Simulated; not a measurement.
# CuO2H2, a composed functional: a self-consistent calculation at fixed positions

Program: an electronic-structure code (development build), plane waves with its own PAW datasets. The cell is a known structure type with other elements put in, at an estimated volume. It was generated, and needn't be a real material.

## Input

Lengths are in Å, energies in eV and positions fractional. Keys for the starting density, mixing and convergence are left out.

```yaml
crystal:
  lattice:
    - [3.06298914, 0.0, 0.0]
    - [-1.53149457, 2.65262831, 0.0]
    - [0.0, 0.0, 4.64994528]
  atoms:
    - { symbol: Cu, position: [0.0, 0.0, 0.0] }
    - { symbol: O, position: [0.3333, 0.6667, 0.7813] }
    - { symbol: O, position: [0.6667, 0.3333, 0.2187] }
    - { symbol: H, position: [0.3616, 0.6384, 0.5839] }
    - { symbol: H, position: [0.6384, 0.3616, 0.4161] }
kpoints:
  mp_grid: { grid: [7, 7, 4], shift: [0.0, 0.0, 0.0] }
magnetization:
  spin_polarized: false
scf:
  occupations: { method: gaussian, width: 0.216 }
  lower_state_search: "off"
hamiltonian:
  pseudopotentials: { kind: paw }
  xc: { exchange: r2scan, correlation: pbesol }
basis:
  ecutwfc: 500
```

## Result

- Free energy: -7806.4963 eV per cell, -1561.2993 eV per atom (its zero depends on the PAW datasets)
- Energy extrapolated to zero smearing: -7806.4479 eV per cell
- Valence electrons: 33
- k-points at the start of the run: 60
- Spin: not polarised

Electrons near each atom are the smooth valence density's integral over a sphere (radii in Å: Cu 1.40, O 0.95, H 0.66). The spheres may overlap, only waves up to 11 Å⁻¹ are summed, and the values aren't ionic charges.

| Atom | Electrons |
|---|---|
| Cu 1 | 18.98 |
| O 2 | 5.95 |
| O 3 | 5.95 |
| H 4 | 1.17 |
| H 5 | 1.17 |

Long-wave Fourier components of the smooth valence density, as its integral over the cell times exp(-iG·r), in electrons:

| h k l | d, Å | Re | Im |
|---|---|---|---|
| 0 0 1 | 4.650 | 17.6 | 0.00 |
| 0 1 0 | 2.653 | 8.97 | 0.00 |
| 1 0 0 | 2.653 | 8.97 | 0.00 |
| 1 -1 0 | 2.653 | 9.40 | 0.00 |
| 0 0 2 | 2.325 | 6.15 | 0.00 |
| 0 1 1 | 2.304 | 5.87 | 0.00 |
| 0 1 -1 | 2.304 | 18.8 | 0.00 |
| 1 0 1 | 2.304 | 18.8 | 0.00 |
| 1 0 -1 | 2.304 | 5.87 | 0.00 |
| 1 -1 1 | 2.304 | 5.50 | 0.00 |
| 1 -1 -1 | 2.304 | 18.6 | 0.00 |
| 0 1 2 | 1.748 | 11.1 | 0.00 |
| 0 1 -2 | 1.748 | 13.6 | 0.00 |
| 1 0 2 | 1.748 | 13.6 | 0.00 |

This state isn't known to be the ground state.
